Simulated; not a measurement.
# Ni9La3, PBE +U: a self-consistent calculation at fixed positions

Program: an electronic-structure code (development build), plane waves with its own PAW datasets. The cell is a slab in vacuum. It was generated, and needn't be a real material.

## Input

Lengths are in Å, energies in eV and positions fractional. Keys for the starting density, mixing and convergence are left out.

```yaml
crystal:
  lattice:
    - [4.165096, 0.0, 0.0]
    - [-0.071071, 9.083953, 0.0]
    - [0.0, 0.0, 21.43368132]
  atoms:
    - { symbol: Ni, position: [0.472399, 0.207892, 0.42869119] }
    - { symbol: Ni, position: [0.47735, 0.803798, 0.5201666] }
    - { symbol: Ni, position: [0.454578, 0.408824, 0.59764495] }
    - { symbol: Ni, position: [0.529256, 0.896649, 0.40089349] }
    - { symbol: Ni, position: [0.500103, 0.502929, 0.47912611] }
    - { symbol: Ni, position: [0.494128, 0.101406, 0.56099111] }
    - { symbol: Ni, position: [0.994404, 0.406959, 0.3965721] }
    - { symbol: Ni, position: [0.98773, 0.999884, 0.47691028] }
    - { symbol: Ni, position: [0.95386, 0.608642, 0.55446433] }
    - { symbol: La, position: [0.991009, 0.692539, 0.43405394] }
    - { symbol: La, position: [0.972839, 0.291736, 0.52654396] }
    - { symbol: La, position: [0.017816, 0.909706, 0.6034279] }
kpoints:
  mp_grid: { grid: [4, 2, 1], shift: [0.5, 0.0, 0.0] }
magnetization:
  spin_polarized: false
scf:
  occupations: { method: fermi_dirac }
  lower_state_search: "off"
hamiltonian:
  pseudopotentials: { kind: paw }
  xc: pbe
  hubbard: { projectors: atomic, sites: [{ species: Ni, l: d, u_eff: 4.39 }] }
efield:
  axis: 3
  dipole_correction: true
basis:
  ecutwfc: 420
```

## Result

- Free energy: -71286.6235 eV per cell, -5940.5520 eV per atom (its zero depends on the PAW datasets)
- Energy extrapolated to zero smearing: -71286.5178 eV per cell
- Valence electrons: 195
- k-points at the start of the run: 4
- Spin: not polarised

Electrons near each atom are the smooth valence density's integral over a sphere (radii in Å: Ni 1.38, La 1.40). The spheres may overlap, only waves up to 11 Å⁻¹ are summed, and the values aren't ionic charges.

| Atom | Electrons |
|---|---|
| Ni 1 | 17.18 |
| Ni 2 | 17.46 |
| Ni 3 | 17.30 |
| Ni 4 | 17.30 |
| Ni 5 | 17.45 |
| Ni 6 | 17.51 |
| Ni 7 | 17.27 |
| Ni 8 | 17.38 |
| Ni 9 | 17.43 |
| La 10 | 8.34 |
| La 11 | 8.33 |
| La 12 | 8.22 |

Eigenvalues of the Hubbard occupation matrices (for one spin):

- Ni 1 3d: 0.88 0.92 0.93 0.95 0.96
- Ni 2 3d: 0.91 0.91 0.92 0.94 0.95
- Ni 3 3d: 0.89 0.92 0.93 0.95 0.96
- Ni 4 3d: 0.91 0.92 0.93 0.95 0.96
- Ni 5 3d: 0.90 0.92 0.92 0.94 0.95
- Ni 6 3d: 0.90 0.92 0.93 0.94 0.95
- Ni 7 3d: 0.90 0.92 0.93 0.94 0.96
- Ni 8 3d: 0.91 0.91 0.93 0.94 0.95
- Ni 9 3d: 0.91 0.92 0.93 0.94 0.94

Long-wave Fourier components of the smooth valence density, as its integral over the cell times exp(-iG·r), in electrons:

| h k l | d, Å | Re | Im |
|---|---|---|---|
| 0 0 1 | 21.434 | -175 | -4.77 |
| 0 0 2 | 10.717 | 123 | 7.07 |
| 0 1 0 | 9.084 | -2.38 | -3.28 |
| 0 1 1 | 8.364 | 0.08 | -1.32 |
| 0 1 -1 | 8.364 | 2.67 | 4.37 |
| 0 0 3 | 7.145 | -58.6 | -5.33 |
| 0 1 2 | 6.929 | 4.09 | 8.63 |
| 0 1 -2 | 6.929 | -1.56 | -2.11 |
| 0 1 3 | 5.616 | -9.23 | -16.6 |
| 0 1 -3 | 5.616 | 0.34 | -2.91 |
| 0 0 4 | 5.358 | 1.78 | -0.37 |
| 0 1 4 | 4.615 | 13.9 | 22.5 |
| 0 1 -4 | 4.615 | -0.52 | 9.71 |
| 0 2 0 | 4.542 | 22.4 | 19.8 |

This state isn't known to be the ground state.
